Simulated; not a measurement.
# Na3Be3H9, PBE: a self-consistent calculation at fixed positions

Program: an electronic-structure code (development build), plane waves with its own PAW datasets. The cell is a slab in vacuum. It was generated, and needn't be a real material.

## Input

Lengths are in Å, energies in eV and positions fractional. Keys for the starting density, mixing and convergence are left out.

```yaml
crystal:
  lattice:
    - [3.214744, 0.0, 0.0]
    - [-0.039311, 3.151526, 0.0]
    - [0.0, 0.0, 17.850958]
  atoms:
    - { symbol: Na, position: [0.545369, 0.523378, 0.126806] }
    - { symbol: Na, position: [0.498263, 0.587076, 0.303006] }
    - { symbol: Na, position: [0.568548, 0.492033, 0.486073] }
    - { symbol: Be, position: [0.003457, 0.058632, 0.050157] }
    - { symbol: Be, position: [0.04335, 0.015059, 0.216811] }
    - { symbol: Be, position: [0.038173, 0.076299, 0.402711] }
    - { symbol: H, position: [0.455278, 0.013713, 0.043688] }
    - { symbol: H, position: [0.537791, 0.02002, 0.228808] }
    - { symbol: H, position: [0.530693, 0.048502, 0.409445] }
    - { symbol: H, position: [0.980963, 0.490363, 0.044103] }
    - { symbol: H, position: [0.059085, 0.493911, 0.225076] }
    - { symbol: H, position: [0.089763, 0.527573, 0.404453] }
    - { symbol: H, position: [0.999149, 0.030329, 0.123915] }
    - { symbol: H, position: [0.065963, 0.045298, 0.319319] }
    - { symbol: H, position: [0.06068, 0.045264, 0.486003] }
kpoints:
  mp_grid: { grid: [6, 6, 1], shift: [0.5, 0.5, 0.0] }
magnetization:
  spin_polarized: false
scf:
  occupations: { method: fermi_dirac }
  lower_state_search: "off"
hamiltonian:
  pseudopotentials: { kind: paw }
  xc: pbe
basis:
  ecutwfc: 420
```

## Result

- Free energy: -4879.0349 eV per cell, -325.2690 eV per atom (its zero depends on the PAW datasets)
- Energy extrapolated to zero smearing: -4879.0348 eV per cell
- Valence electrons: 42
- k-points at the start of the run: 18
- Spin: not polarised

Electrons near each atom are the smooth valence density's integral over a sphere (radii in Å: Na 1.40, Be 1.31, H 0.66). The spheres may overlap, only waves up to 11 Å⁻¹ are summed, and the values aren't ionic charges.

| Atom | Electrons |
|---|---|
| Na 1 | 8.62 |
| Na 2 | 8.64 |
| Na 3 | 8.52 |
| Be 4 | 2.51 |
| Be 5 | 2.24 |
| Be 6 | 2.63 |
| H 7 | 0.72 |
| H 8 | 0.73 |
| H 9 | 0.73 |
| H 10 | 0.75 |
| H 11 | 0.74 |
| H 12 | 0.75 |
| H 13 | 0.79 |
| H 14 | 0.72 |
| H 15 | 0.71 |

Long-wave Fourier components of the smooth valence density, as its integral over the cell times exp(-iG·r), in electrons:

| h k l | d, Å | Re | Im |
|---|---|---|---|
| 0 0 1 | 17.851 | -5.07 | -24.4 |
| 0 0 2 | 8.925 | 2.90 | -1.60 |
| 0 0 3 | 5.950 | -6.38 | -7.04 |
| 0 0 4 | 4.463 | 2.43 | -3.86 |
| 0 0 5 | 3.570 | -15.9 | -0.99 |
| 1 0 0 | 3.215 | -15.6 | 3.19 |
| 1 0 1 | 3.164 | 4.22 | 8.42 |
| 1 0 -1 | 3.164 | 2.84 | -10.2 |
| 0 1 0 | 3.151 | -15.3 | 2.58 |
| 0 1 1 | 3.103 | 6.61 | 8.61 |
| 0 1 -1 | 3.103 | 0.30 | -8.47 |
| 1 0 2 | 3.024 | 1.74 | 3.56 |
| 1 0 -2 | 3.024 | -2.10 | 1.69 |
| 0 0 6 | 2.975 | 6.85 | 13.0 |

This state isn't known to be the ground state.
